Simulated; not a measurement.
# CaF6Cr, r2SCAN with spin-orbit coupling: a self-consistent calculation at fixed positions

Program: an electronic-structure code (development build), plane waves with its own PAW datasets. The cell is a known structure type with other elements put in, at an estimated volume. It was generated, and needn't be a real material.

## Input

Lengths are in Å, energies in eV and positions fractional. Keys for the starting density, mixing and convergence are left out.

```yaml
crystal:
  lattice:
    - [2.59613, 4.496627, 0.0]
    - [-2.59613, 4.496627, 0.0]
    - [-2.59613, 1.498872, 4.865447]
  atoms:
    - { symbol: Ca, position: [0.5, 0.0, 0.5] }
    - { symbol: F, position: [0.249, 0.846, 0.79] }
    - { symbol: F, position: [0.905, 0.459, 0.79] }
    - { symbol: F, position: [0.636, 0.115, 0.79] }
    - { symbol: F, position: [0.751, 0.154, 0.21] }
    - { symbol: F, position: [0.095, 0.541, 0.21] }
    - { symbol: F, position: [0.364, 0.885, 0.21] }
    - { symbol: Cr, position: [0.0, 0.0, 0.0], spin: 3, spin_axis: [-0.45428, 0.26228, 0.85137] }
kpoints:
  mp_grid: { grid: [4, 5, 4], shift: [0.5, 0.5, 0.0] }
magnetization:
  noncollinear: true
  spin_orbit: true
scf:
  occupations: { method: fermi_dirac }
hamiltonian:
  pseudopotentials: { kind: paw_fr }
  xc: r2scan
basis:
  ecutwfc: 500
```

## Result

- Free energy: -10069.7550 eV per cell, -1258.7194 eV per atom (its zero depends on the PAW datasets)
- Energy extrapolated to zero smearing: -10069.7426 eV per cell
- Valence electrons: 66
- k-points at the start of the run: 40
- Spin: spinor wavefunctions
- Total spin moment of the cell: about (-0.9, 0.5, 1.7) μB

Electrons near each atom are the smooth valence density's integral over a sphere (radii in Å: Ca 1.40, F 0.96, Cr 1.40). The spheres may overlap, only waves up to 11 Å⁻¹ are summed, and the values aren't ionic charges. The spin moments are the program's own, under a smooth weight round each atom that overlaps its neighbours', so an atom can show some of a neighbour's spin and they needn't add up to the total.

| Atom | Electrons | Spin moment (x, y, z), μB |
|---|---|---|
| Ca 1 | 8.62 | 0.00, 0.00, 0.00 |
| F 2 | 6.73 | -0.05, 0.03, 0.10 |
| F 3 | 6.73 | -0.05, 0.03, 0.09 |
| F 4 | 6.73 | -0.05, 0.03, 0.09 |
| F 5 | 6.73 | -0.05, 0.03, 0.10 |
| F 6 | 6.73 | -0.05, 0.03, 0.09 |
| F 7 | 6.73 | -0.05, 0.03, 0.09 |
| Cr 8 | 14.25 | -0.83, 0.48, 1.56 |

Long-wave Fourier components of the smooth valence density, as its integral over the cell times exp(-iG·r), in electrons:

| h k l | d, Å | Re | Im |
|---|---|---|---|
| 0 0 1 | 4.865 | 13.5 | 0.00 |
| 1 1 0 | 4.297 | 5.95 | 0.00 |
| 0 1 1 | 4.297 | 5.92 | 0.00 |
| 1 0 0 | 4.297 | 5.94 | 0.00 |
| 0 1 0 | 3.828 | 21.1 | 0.00 |
| 1 0 -1 | 3.828 | 21.1 | 0.00 |
| 1 1 1 | 3.828 | 21.1 | 0.00 |
| 1 1 -1 | 2.833 | 11.3 | 0.00 |
| 0 1 2 | 2.833 | 11.2 | 0.00 |
| 1 0 1 | 2.833 | 11.2 | 0.00 |
| 1 -1 -1 | 2.596 | -1.22 | 0.00 |
| 1 2 1 | 2.596 | -1.20 | 0.00 |
| 2 1 0 | 2.596 | -1.17 | 0.00 |
| 0 1 -1 | 2.449 | 3.09 | 0.00 |

This state isn't known to be the ground state.
